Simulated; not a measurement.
# Sb2FeDy6, PBE: a self-consistent calculation at fixed positions

Program: an electronic-structure code (development build), plane waves with its own PAW datasets. The cell matches entry 1531857 of the Crystallography Open Database, at 1.018 times its volume per atom.

## Input

Lengths are in Å, energies in eV and positions fractional. Keys for the starting density, mixing and convergence are left out.

```yaml
crystal:
  lattice:
    - [4.09317, 7.089574, 0.0]
    - [-4.09317, 7.089574, 0.0]
    - [0.0, 0.0, 4.175657]
  atoms:
    - { symbol: Sb, position: [0.3333, 0.3334, 0.0] }
    - { symbol: Sb, position: [0.6667, 0.6666, 0.0] }
    - { symbol: Fe, position: [0.0, 0.0, 0.5] }
    - { symbol: Dy, position: [0.599, 0.401, 0.5] }
    - { symbol: Dy, position: [0.401, 0.0, 0.5] }
    - { symbol: Dy, position: [0.0, 0.599, 0.5] }
    - { symbol: Dy, position: [0.24, 0.76, 0.0] }
    - { symbol: Dy, position: [0.76, 0.0, 0.0] }
    - { symbol: Dy, position: [0.0, 0.24, 0.0] }
kpoints:
  mp_grid: { grid: [3, 3, 4], shift: [0.0, 0.0, 0.0] }
magnetization:
  spin_polarized: false
scf:
  occupations: { method: fermi_dirac }
  lower_state_search: "off"
hamiltonian:
  pseudopotentials: { kind: paw }
  xc: pbe
basis:
  ecutwfc: 420
```

## Result

- Free energy: -81065.4606 eV per cell, -9007.2734 eV per atom (its zero depends on the PAW datasets)
- Energy extrapolated to zero smearing: -81063.2221 eV per cell
- Valence electrons: 166
- k-points at the start of the run: 12
- Spin: not polarised

Electrons near each atom are the smooth valence density's integral over a sphere (radii in Å: Sb 1.40, Fe 1.40, Dy 1.40). The spheres may overlap, only waves up to 11 Å⁻¹ are summed, and the values aren't ionic charges.

| Atom | Electrons |
|---|---|
| Sb 1 | 13.29 |
| Sb 2 | 13.29 |
| Fe 3 | 15.56 |
| Dy 4 | 17.89 |
| Dy 5 | 17.89 |
| Dy 6 | 17.89 |
| Dy 7 | 17.97 |
| Dy 8 | 17.97 |
| Dy 9 | 17.97 |

Long-wave Fourier components of the smooth valence density, as its integral over the cell times exp(-iG·r), in electrons:

| h k l | d, Å | Re | Im |
|---|---|---|---|
| 0 1 0 | 7.090 | 10.7 | 0.00 |
| 1 0 0 | 7.090 | 10.7 | 0.00 |
| 1 1 0 | 7.090 | 10.7 | 0.00 |
| 0 0 1 | 4.176 | 9.02 | 0.00 |
| 1 -1 0 | 4.093 | 2.57 | -3.68 |
| 1 2 0 | 4.093 | 2.57 | -3.68 |
| 2 1 0 | 4.093 | 2.57 | 3.68 |
| 0 1 1 | 3.598 | 1.99 | 0.00 |
| 0 1 -1 | 3.598 | 1.99 | 0.00 |
| 1 0 1 | 3.598 | 2.00 | 0.00 |
| 1 0 -1 | 3.598 | 2.00 | 0.00 |
| 1 1 1 | 3.598 | 2.00 | 0.00 |
| 1 1 -1 | 3.598 | 2.00 | 0.00 |
| 0 2 0 | 3.545 | 11.6 | 0.00 |

This state isn't known to be the ground state.
